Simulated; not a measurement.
# Tl2V2P2F2, PBE +U: a self-consistent calculation at fixed positions

Program: an electronic-structure code (development build), plane waves with its own PAW datasets. The cell is a known structure type with other elements put in, at an estimated volume. It was generated, and needn't be a real material.

## Input

Lengths are in Å, energies in eV and positions fractional. Keys for the starting density, mixing and convergence are left out.

```yaml
crystal:
  lattice:
    - [4.01995955, 0.0, 0.0]
    - [0.0, 4.01995955, 0.0]
    - [0.0, 0.0, 9.14171374]
  atoms:
    - { symbol: Tl, position: [0.25, 0.25, 0.33343] }
    - { symbol: Tl, position: [0.75, 0.75, 0.66657] }
    - { symbol: V, position: [0.25, 0.75, 0.0], spin: 2, spin_axis: [1.0, 0.0, 0.0] }
    - { symbol: V, position: [0.75, 0.25, 0.0], spin: 2, spin_axis: [-0.5, 0.86602, 0.0] }
    - { symbol: P, position: [0.75, 0.75, 0.1444] }
    - { symbol: P, position: [0.25, 0.25, 0.8556] }
    - { symbol: F, position: [0.25, 0.75, 0.5] }
    - { symbol: F, position: [0.75, 0.25, 0.5] }
kpoints:
  mp_grid: { grid: [5, 5, 2], shift: [0.5, 0.5, 0.5] }
magnetization:
  noncollinear: true
  spin_orbit: false
scf:
  occupations: { method: fermi_dirac }
hamiltonian:
  pseudopotentials: { kind: paw }
  xc: pbe
  hubbard:
    projectors: all-electron-ortho-atomic
    sites: [{ species: V, l: d, u_eff: 2.91 }]
basis:
  ecutwfc: 420
```

## Result

- Free energy: -31836.8036 eV per cell, -3979.6005 eV per atom (its zero depends on the PAW datasets)
- Energy extrapolated to zero smearing: -31836.7675 eV per cell
- Valence electrons: 76
- k-points at the start of the run: 25
- Spin: spinor wavefunctions
- Total spin moment of the cell: about (0.0, 0.0, 0.0) μB

Electrons near each atom are the smooth valence density's integral over a sphere (radii in Å: Tl 1.40, V 1.40, P 1.39, F 0.96). The spheres may overlap, only waves up to 11 Å⁻¹ are summed, and the values aren't ionic charges. The spin moments are the program's own, under a smooth weight round each atom that overlaps its neighbours', so an atom can show some of a neighbour's spin and they needn't add up to the total.

| Atom | Electrons | Spin moment (x, y, z), μB |
|---|---|---|
| Tl 1 | 11.15 | 0.00, 0.00, 0.00 |
| Tl 2 | 11.15 | 0.00, 0.00, 0.00 |
| V 3 | 12.30 | 1.49, -0.86, 0.00 |
| V 4 | 12.30 | -1.49, 0.86, 0.00 |
| P 5 | 4.76 | 0.00, 0.00, 0.00 |
| P 6 | 4.76 | 0.00, 0.00, 0.00 |
| F 7 | 6.65 | 0.00, 0.00, 0.00 |
| F 8 | 6.65 | 0.00, 0.00, 0.00 |

Eigenvalues of the Hubbard occupation matrices (spin and orbital together):

- V 3 3d: 0.10 0.17 0.17 0.18 0.18 0.34 0.34 0.47 0.86 0.94
- V 4 3d: 0.10 0.17 0.17 0.18 0.18 0.34 0.34 0.47 0.86 0.94

Long-wave Fourier components of the smooth valence density, as its integral over the cell times exp(-iG·r), in electrons:

| h k l | d, Å | Re | Im |
|---|---|---|---|
| 0 0 1 | 9.142 | 4.28 | 0.00 |
| 0 0 2 | 4.571 | 22.4 | 0.00 |
| 0 1 1 | 3.680 | -10.4 | 0.00 |
| 0 1 -1 | 3.680 | 10.4 | 0.00 |
| 1 0 1 | 3.680 | -10.4 | 0.00 |
| 1 0 -1 | 3.680 | 10.4 | 0.00 |
| 0 0 3 | 3.047 | 16.4 | 0.00 |
| 0 1 2 | 3.019 | 15.7 | 0.00 |
| 0 1 -2 | 3.019 | -15.7 | 0.00 |
| 1 0 2 | 3.019 | 15.7 | 0.00 |
| 1 0 -2 | 3.019 | -15.7 | 0.00 |
| 1 1 0 | 2.842 | 10.3 | 0.00 |
| 1 -1 0 | 2.842 | -10.3 | 0.00 |
| 1 1 1 | 2.714 | 9.37 | 0.00 |

This state isn't known to be the ground state.
